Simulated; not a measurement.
# Te6Rb2Hf2Ge2, PBE: a self-consistent calculation at fixed positions

Program: an electronic-structure code (development build), plane waves with its own PAW datasets. The cell is a known structure type with other elements put in, then strained and with its atoms displaced. It was generated, and needn't be a real material.

## Input

Lengths are in Å, energies in eV and positions fractional. Keys for the starting density, mixing and convergence are left out.

```yaml
crystal:
  lattice:
    - [8.838071, 0.035841, 0.002028]
    - [0.016798, 4.319907, 0.129022]
    - [-3.907804, 0.293653, 10.264238]
  atoms:
    - { symbol: Te, position: [0.074394, 0.744965, 0.880781] }
    - { symbol: Te, position: [0.911022, 0.273487, 0.110305] }
    - { symbol: Rb, position: [0.748218, 0.211632, 0.727373] }
    - { symbol: Rb, position: [0.25662, 0.753258, 0.287721] }
    - { symbol: Te, position: [0.434869, 0.300167, 0.110729] }
    - { symbol: Te, position: [0.551681, 0.807433, 0.864934] }
    - { symbol: Hf, position: [0.69677, 0.771676, 0.152466] }
    - { symbol: Hf, position: [0.305565, 0.26117, 0.837126] }
    - { symbol: Te, position: [0.737299, 0.694521, 0.405721] }
    - { symbol: Te, position: [0.259451, 0.225086, 0.571417] }
    - { symbol: Ge, position: [0.113367, 0.742863, 0.605929] }
    - { symbol: Ge, position: [0.910003, 0.221371, 0.377142] }
kpoints:
  mp_grid: { grid: [2, 4, 2], shift: [0.5, 0.0, 0.5] }
magnetization:
  spin_polarized: false
scf:
  occupations: { method: fermi_dirac }
  lower_state_search: "off"
hamiltonian:
  pseudopotentials: { kind: paw }
  xc: pbe
basis:
  ecutwfc: 420
```

## Result

- Free energy: -88452.3237 eV per cell, -7371.0270 eV per atom (its zero depends on the PAW datasets)
- Energy extrapolated to zero smearing: -88452.2445 eV per cell
- Valence electrons: 194
- k-points at the start of the run: 8
- Spin: not polarised

Electrons near each atom are the smooth valence density's integral over a sphere (radii in Å: Te 1.40, Rb 1.40, Hf 1.40, Ge 1.40). The spheres may overlap, only waves up to 11 Å⁻¹ are summed, and the values aren't ionic charges.

| Atom | Electrons |
|---|---|
| Te 1 | 14.09 |
| Te 2 | 14.10 |
| Rb 3 | 7.48 |
| Rb 4 | 7.46 |
| Te 5 | 14.20 |
| Te 6 | 14.23 |
| Hf 7 | 23.81 |
| Hf 8 | 23.79 |
| Te 9 | 14.23 |
| Te 10 | 14.28 |
| Ge 11 | 12.84 |
| Ge 12 | 12.76 |

Long-wave Fourier components of the smooth valence density, as its integral over the cell times exp(-iG·r), in electrons:

| h k l | d, Å | Re | Im |
|---|---|---|---|
| 0 0 1 | 10.251 | 22.3 | 0.42 |
| 1 0 0 | 8.258 | 0.45 | -1.46 |
| 1 0 -1 | 7.965 | -72.9 | 7.00 |
| 1 0 1 | 5.539 | 25.2 | 1.91 |
| 1 0 -2 | 5.278 | 0.18 | -4.88 |
| 0 0 2 | 5.126 | -9.61 | 2.50 |
| 2 0 -1 | 4.413 | 6.90 | 2.20 |
| 0 1 0 | 4.314 | 0.56 | -0.33 |
| 2 0 0 | 4.129 | -30.3 | 1.94 |
| 0 1 1 | 4.064 | 10.2 | 4.58 |
| 2 0 -2 | 3.982 | 19.8 | -5.51 |
| 0 1 -1 | 3.894 | -10.6 | -5.91 |
| 1 1 0 | 3.870 | -33.4 | 2.45 |
| 1 -1 -1 | 3.824 | -12.7 | 11.5 |

This state isn't known to be the ground state.
